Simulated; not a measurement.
# HCu2S4, PBE: a self-consistent calculation at fixed positions

Program: an electronic-structure code (development build), plane waves with its own PAW datasets. The cell is a known structure type with other elements put in, then strained and with its atoms displaced. It was generated, and needn't be a real material.

## Input

Lengths are in Å, energies in eV and positions fractional. Keys for the starting density, mixing and convergence are left out.

```yaml
crystal:
  lattice:
    - [-0.111487, 5.355496, -0.011462]
    - [5.514104, -0.111487, 0.110429]
    - [2.599194, 2.632604, -4.943231]
  atoms:
    - { symbol: H, position: [0.017921, 0.009686, 0.993974] }
    - { symbol: Cu, position: [0.993682, 0.493556, 0.000695] }
    - { symbol: Cu, position: [0.482212, 0.9911, 0.00659] }
    - { symbol: S, position: [0.374031, 0.352185, 0.766171] }
    - { symbol: S, position: [0.649152, 0.122845, 0.239321] }
    - { symbol: S, position: [0.893722, 0.874404, 0.768989] }
    - { symbol: S, position: [0.121006, 0.63683, 0.238506] }
kpoints:
  mp_grid: { grid: [4, 4, 4], shift: [0.5, 0.0, 0.0] }
magnetization:
  spin_polarized: false
scf:
  occupations: { method: fermi_dirac }
  lower_state_search: "off"
hamiltonian:
  pseudopotentials: { kind: paw }
  xc: pbe
basis:
  ecutwfc: 420
```

## Result

- Free energy: -16870.9874 eV per cell, -2410.1411 eV per atom (its zero depends on the PAW datasets)
- Energy extrapolated to zero smearing: -16870.8563 eV per cell
- Valence electrons: 63
- k-points at the start of the run: 32
- Spin: not polarised

Electrons near each atom are the smooth valence density's integral over a sphere (radii in Å: H 0.66, Cu 1.40, S 1.32). The spheres may overlap, only waves up to 11 Å⁻¹ are summed, and the values aren't ionic charges.

| Atom | Electrons |
|---|---|
| H 1 | 0.43 |
| Cu 2 | 18.82 |
| Cu 3 | 18.77 |
| S 4 | 5.10 |
| S 5 | 5.14 |
| S 6 | 5.08 |
| S 7 | 5.16 |

Long-wave Fourier components of the smooth valence density, as its integral over the cell times exp(-iG·r), in electrons:

| h k l | d, Å | Re | Im |
|---|---|---|---|
| 0 0 1 | 4.990 | 36.3 | -0.80 |
| 0 1 0 | 4.906 | 1.50 | 0.07 |
| 0 1 1 | 4.742 | 1.51 | -0.15 |
| 1 0 1 | 4.723 | 1.82 | -0.83 |
| 1 0 0 | 4.711 | 1.75 | -1.18 |
| 1 -1 0 | 3.919 | -31.1 | -1.63 |
| 1 1 1 | 3.762 | -30.5 | -2.81 |
| 1 -1 1 | 3.129 | -27.8 | 10.5 |
| 1 1 0 | 3.041 | -27.9 | 6.61 |
| 1 -1 -1 | 3.037 | -29.1 | -11.8 |
| 1 1 2 | 2.968 | -28.9 | -12.1 |
| 0 1 -1 | 2.900 | 0.12 | 0.60 |
| 1 0 -1 | 2.821 | 0.20 | -1.48 |
| 0 1 2 | 2.798 | 0.13 | -0.62 |

This state isn't known to be the ground state.
